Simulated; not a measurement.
# Sc6Te6Co4, a composed functional: a self-consistent calculation at fixed positions

Program: an electronic-structure code (development build), plane waves with its own PAW datasets. The cell is a known structure type with other elements put in, at an estimated volume. It was generated, and needn't be a real material.

## Input

Lengths are in Å, energies in eV and positions fractional. Keys for the starting density, mixing and convergence are left out.

```yaml
crystal:
  lattice:
    - [4.521335, 0.0, 0.0]
    - [2.260667, -5.504764, 0.0]
    - [0.0, 0.0, -14.682697]
  atoms:
    - { symbol: Sc, position: [0.141, 0.718, 0.75] }
    - { symbol: Sc, position: [0.859, 0.282, 0.25] }
    - { symbol: Te, position: [0.85, 0.3, 0.75] }
    - { symbol: Te, position: [0.15, 0.7, 0.25] }
    - { symbol: Te, position: [0.1203, 0.7594, 0.9596] }
    - { symbol: Te, position: [0.8797, 0.2406, 0.4596] }
    - { symbol: Te, position: [0.8797, 0.2406, 0.0404] }
    - { symbol: Te, position: [0.1203, 0.7594, 0.5404] }
    - { symbol: Sc, position: [0.417, 0.166, 0.8895] }
    - { symbol: Sc, position: [0.583, 0.834, 0.3895] }
    - { symbol: Sc, position: [0.583, 0.834, 0.1105] }
    - { symbol: Sc, position: [0.417, 0.166, 0.6105] }
    - { symbol: Co, position: [0.7099, 0.5802, 0.9055] }
    - { symbol: Co, position: [0.2901, 0.4198, 0.4055] }
    - { symbol: Co, position: [0.2901, 0.4198, 0.0945] }
    - { symbol: Co, position: [0.7099, 0.5802, 0.5945] }
kpoints:
  mp_grid: { grid: [4, 3, 2], shift: [0.5, 0.5, 0.0] }
magnetization:
  spin_polarized: false
scf:
  occupations: { method: fermi_dirac }
  lower_state_search: "off"
hamiltonian:
  pseudopotentials: { kind: paw }
  xc: { exchange: b88, correlation: vwn5 }
basis:
  ecutwfc: 420
```

## Result

- Free energy: -76004.9248 eV per cell, -4750.3078 eV per atom (its zero depends on the PAW datasets)
- Energy extrapolated to zero smearing: -76004.6435 eV per cell
- Valence electrons: 230
- k-points at the start of the run: 12
- Spin: not polarised

Electrons near each atom are the smooth valence density's integral over a sphere (radii in Å: Sc 1.40, Te 1.40, Co 1.39). The spheres may overlap, only waves up to 11 Å⁻¹ are summed, and the values aren't ionic charges.

| Atom | Electrons |
|---|---|
| Sc 1 | 9.38 |
| Sc 2 | 9.38 |
| Te 3 | 14.21 |
| Te 4 | 14.21 |
| Te 5 | 14.31 |
| Te 6 | 14.31 |
| Te 7 | 14.31 |
| Te 8 | 14.31 |
| Sc 9 | 9.42 |
| Sc 10 | 9.42 |
| Sc 11 | 9.42 |
| Sc 12 | 9.42 |
| Co 13 | 16.56 |
| Co 14 | 16.56 |
| Co 15 | 16.56 |
| Co 16 | 16.56 |

Long-wave Fourier components of the smooth valence density, as its integral over the cell times exp(-iG·r), in electrons:

| h k l | d, Å | Re | Im |
|---|---|---|---|
| 0 0 2 | 7.341 | 33.1 | 0.00 |
| 0 1 0 | 5.505 | -44.9 | 0.00 |
| 0 1 1 | 5.154 | -2.72 | 0.00 |
| 0 1 -1 | 5.154 | 2.72 | 0.00 |
| 0 1 2 | 4.404 | -3.06 | 0.00 |
| 0 1 -2 | 4.404 | -3.06 | 0.00 |
| 1 0 0 | 4.182 | 16.4 | 0.00 |
| 1 1 0 | 4.182 | 16.4 | 0.00 |
| 1 0 1 | 4.022 | -20.0 | 0.00 |
| 1 0 -1 | 4.022 | 20.0 | 0.00 |
| 1 1 1 | 4.022 | 20.0 | 0.00 |
| 1 1 -1 | 4.022 | -20.0 | 0.00 |
| 0 0 4 | 3.671 | -7.79 | 0.00 |
| 0 1 3 | 3.658 | -40.9 | 0.00 |

This state isn't known to be the ground state.
